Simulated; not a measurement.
# In2Ag4Ce2, PBE +U: a self-consistent calculation at fixed positions

Program: an electronic-structure code (development build), plane waves with its own PAW datasets. The cell matches entry 1509773 of the Crystallography Open Database, at 1.034 times its volume per atom.

## Input

Lengths are in Å, energies in eV and positions fractional. Keys for the starting density, mixing and convergence are left out.

```yaml
crystal:
  lattice:
    - [0.0, 3.59327435, 3.59327435]
    - [7.18654869, 0.0, 7.18654869]
    - [3.59327435, 3.59327435, 0.0]
  atoms:
    - { symbol: In, position: [0.5, 0.25, 0.5], spin: 0.0 }
    - { symbol: In, position: [0.5, 0.75, 0.5], spin: 0.0 }
    - { symbol: Ag, position: [0.25, 0.125, 0.25], spin: 0.0 }
    - { symbol: Ag, position: [0.25, 0.625, 0.25], spin: 0.0 }
    - { symbol: Ag, position: [0.75, 0.375, 0.75], spin: 0.0 }
    - { symbol: Ag, position: [0.75, 0.875, 0.75], spin: 0.0 }
    - { symbol: Ce, position: [0.0, 0.0, 0.0], spin: 1.0 }
    - { symbol: Ce, position: [0.0, 0.5, 0.0], spin: 1.0 }
kpoints:
  mp_grid: { grid: [4, 2, 4], shift: [0.0, 0.5, 0.0] }
magnetization:
  spin_polarized: true
scf:
  occupations: { method: gaussian, width: 0.05 }
  lower_state_search: full
hamiltonian:
  pseudopotentials: { kind: paw }
  xc: pbe
  hubbard:
    projectors: all-electron-ortho-atomic
    sites: [{ species: Ce, l: f, u_eff: 6.73 }]
basis:
  ecutwfc: 420
```

## Result

- Free energy: -54710.4213 eV per cell, -6838.8027 eV per atom (its zero depends on the PAW datasets)
- Energy extrapolated to zero smearing: -54710.4209 eV per cell
- Valence electrons: 126
- k-points at the start of the run: 16 (the crystal's symmetry wasn't imposed)
- Spin: collinear
- Total spin moment of the cell: about 0.0 μB

Electrons near each atom are the smooth valence density's integral over a sphere (radii in Å: In 1.40, Ag 1.40, Ce 1.40). The spheres may overlap, only waves up to 11 Å⁻¹ are summed, and the values aren't ionic charges. The spin moments are the program's own, from other spheres that don't overlap.

| Atom | Electrons | Spin moment, μB |
|---|---|---|
| In 1 | 11.42 | 0.00 |
| In 2 | 11.42 | 0.00 |
| Ag 3 | 18.08 | 0.00 |
| Ag 4 | 18.08 | 0.00 |
| Ag 5 | 18.08 | 0.00 |
| Ag 6 | 18.08 | 0.00 |
| Ce 7 | 9.30 | -1.00 |
| Ce 8 | 9.30 | 1.00 |

Long-wave Fourier components of the smooth valence density, as its integral over the cell times exp(-iG·r), in electrons:

| h k l | d, Å | Re | Im |
|---|---|---|---|
| 0 0 1 | 4.149 | -5.17 | 0.00 |
| 1 0 0 | 4.149 | -5.17 | 0.00 |
| 1 2 1 | 4.149 | -5.17 | 0.00 |
| 0 2 0 | 4.149 | -5.14 | 0.00 |
| 1 0 1 | 3.593 | -27.4 | 0.00 |
| 0 2 1 | 3.593 | -27.4 | 0.00 |
| 1 2 0 | 3.593 | -27.4 | 0.00 |
| 1 0 -1 | 2.541 | 63.2 | 0.00 |
| 1 2 2 | 2.541 | 63.2 | 0.00 |
| 2 2 1 | 2.541 | 63.2 | 0.00 |
| 0 2 -1 | 2.541 | 63.2 | 0.00 |
| 1 -2 0 | 2.541 | 63.2 | 0.00 |
| 1 4 1 | 2.541 | 63.2 | 0.00 |
| 2 2 2 | 2.167 | -6.30 | 0.00 |

This state isn't known to be the ground state. An open f shell has many self-consistent states, and a run often ends in a higher one.
